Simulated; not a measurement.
# HgSe2S4, r2SCAN: a self-consistent calculation at fixed positions

Program: an electronic-structure code (development build), plane waves with its own PAW datasets. The cell is a known structure type with other elements put in, at an estimated volume. It was generated, and needn't be a real material.

## Input

Lengths are in Å, energies in eV and positions fractional. Keys for the starting density, mixing and convergence are left out.

```yaml
crystal:
  lattice:
    - [0.0, 5.693092, 0.0]
    - [5.693092, 0.0, 0.0]
    - [2.846546, 2.846546, -5.289143]
  atoms:
    - { symbol: Hg, position: [0.0, 0.0, 0.0] }
    - { symbol: Se, position: [0.5, 0.5, 0.0] }
    - { symbol: Se, position: [0.75, 0.25, 0.5] }
    - { symbol: S, position: [0.4049, 0.4092, 0.7252] }
    - { symbol: S, position: [0.5908, 0.1301, 0.2748] }
    - { symbol: S, position: [0.8699, 0.8656, 0.7252] }
    - { symbol: S, position: [0.1344, 0.5951, 0.2748] }
kpoints:
  mp_grid: { grid: [4, 4, 4], shift: [0.0, 0.0, 0.0] }
magnetization:
  spin_polarized: false
scf:
  occupations: { method: fermi_dirac }
  lower_state_search: "off"
hamiltonian:
  pseudopotentials: { kind: paw }
  xc: r2scan
basis:
  ecutwfc: 500
```

## Result

- Free energy: -28402.9752 eV per cell, -4057.5679 eV per atom (its zero depends on the PAW datasets)
- Energy extrapolated to zero smearing: -28402.9091 eV per cell
- Valence electrons: 76
- k-points at the start of the run: 14
- Spin: not polarised

Electrons near each atom are the smooth valence density's integral over a sphere (radii in Å: Hg 1.40, Se 1.40, S 1.32). The spheres may overlap, only waves up to 11 Å⁻¹ are summed, and the values aren't ionic charges.

| Atom | Electrons |
|---|---|
| Hg 1 | 18.53 |
| Se 2 | 15.05 |
| Se 3 | 15.05 |
| S 4 | 5.28 |
| S 5 | 5.28 |
| S 6 | 5.28 |
| S 7 | 5.28 |

Long-wave Fourier components of the smooth valence density, as its integral over the cell times exp(-iG·r), in electrons:

| h k l | d, Å | Re | Im |
|---|---|---|---|
| 0 0 1 | 5.289 | 14.0 | 0.00 |
| 0 1 0 | 5.013 | 1.63 | -13.3 |
| 0 1 1 | 5.013 | 1.63 | 13.3 |
| 1 0 0 | 5.013 | 1.63 | 13.3 |
| 1 0 1 | 5.013 | 1.63 | -13.3 |
| 1 1 1 | 4.026 | 15.3 | 0.00 |
| 1 -1 0 | 4.026 | 15.3 | 0.00 |
| 1 1 0 | 3.203 | 35.5 | 11.2 |
| 1 1 2 | 3.203 | 35.5 | -11.2 |
| 1 -1 1 | 3.203 | 35.5 | 11.2 |
| 1 -1 -1 | 3.203 | 35.5 | -11.2 |
| 0 1 2 | 2.998 | 2.85 | -10.7 |
| 0 1 -1 | 2.998 | 2.85 | 10.7 |
| 1 0 2 | 2.998 | 2.85 | 10.7 |

This state isn't known to be the ground state.
